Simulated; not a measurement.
# Lu2Si2Al, r2SCAN0: a self-consistent calculation at fixed positions

Program: an electronic-structure code (development build), plane waves with its own PAW datasets. The cell is strained, with displaced atoms. It was generated, and needn't be a real material.

## Input

Lengths are in Å, energies in eV and positions fractional. Keys for the starting density, mixing and convergence are left out.

```yaml
crystal:
  lattice:
    - [-0.116433, -0.037165, 3.993787]
    - [4.040717, -2.8203, 1.900733]
    - [4.27819, 3.000213, -2.145647]
  atoms:
    - { symbol: Lu, position: [0.495197, 0.701374, 0.698651] }
    - { symbol: Lu, position: [0.54412, 0.312176, 0.314311] }
    - { symbol: Si, position: [0.738795, 0.754074, 0.299836] }
    - { symbol: Si, position: [0.237134, 0.308553, 0.687989] }
    - { symbol: Al, position: [0.049457, 0.029385, 0.018053] }
kpoints:
  mp_grid: { grid: [3, 2, 2], shift: [0, 0, 0] }
magnetization:
  spin_polarized: false
scf:
  occupations: { method: cold, width: 0.0879 }
hamiltonian:
  pseudopotentials: { kind: paw }
  xc: r2scan0
basis:
  ecutwfc: 500
```

## Result

The hybrid ran on the mesh above. Its free energy and density were then corrected to a 6×4×4 mesh, by adding the change that an r2SCAN run showed between the two meshes.

- Free energy: -31298.6117 eV per cell, -6259.7223 eV per atom (its zero depends on the PAW datasets)
- Valence electrons: 61
- k-points at the start of the run: 8
- Spin: not polarised

Electrons near each atom are the smooth valence density's integral over a sphere (radii in Å: Lu 1.40, Si 1.40, Al 1.40). The spheres may overlap, only waves up to 11 Å⁻¹ are summed, and the values aren't ionic charges.

| Atom | Electrons |
|---|---|
| Lu 1 | 22.97 |
| Lu 2 | 22.99 |
| Si 3 | 3.69 |
| Si 4 | 3.62 |
| Al 5 | 2.21 |

Long-wave Fourier components of the smooth valence density, as its integral over the cell times exp(-iG·r), in electrons:

| h k l | d, Å | Re | Im |
|---|---|---|---|
| 0 0 1 | 4.839 | -15.2 | 0.34 |
| 0 1 0 | 4.653 | -13.6 | 0.47 |
| 0 1 1 | 4.151 | -25.0 | 1.47 |
| 1 0 -1 | 3.679 | 5.58 | -1.01 |
| 1 1 0 | 3.516 | 15.4 | -3.05 |
| 1 1 -1 | 3.308 | -33.5 | 3.94 |
| 1 0 0 | 3.257 | -34.6 | 4.14 |
| 0 1 -1 | 2.889 | 32.3 | 0.37 |
| 1 0 -2 | 2.683 | 28.2 | -1.16 |
| 1 -1 -1 | 2.593 | 26.4 | -1.16 |
| 0 1 2 | 2.538 | 26.4 | -3.35 |
| 1 1 1 | 2.534 | 19.7 | -4.16 |
| 1 2 0 | 2.501 | 20.0 | -4.37 |
| 0 2 1 | 2.457 | 26.0 | -3.30 |

This state isn't known to be the ground state.
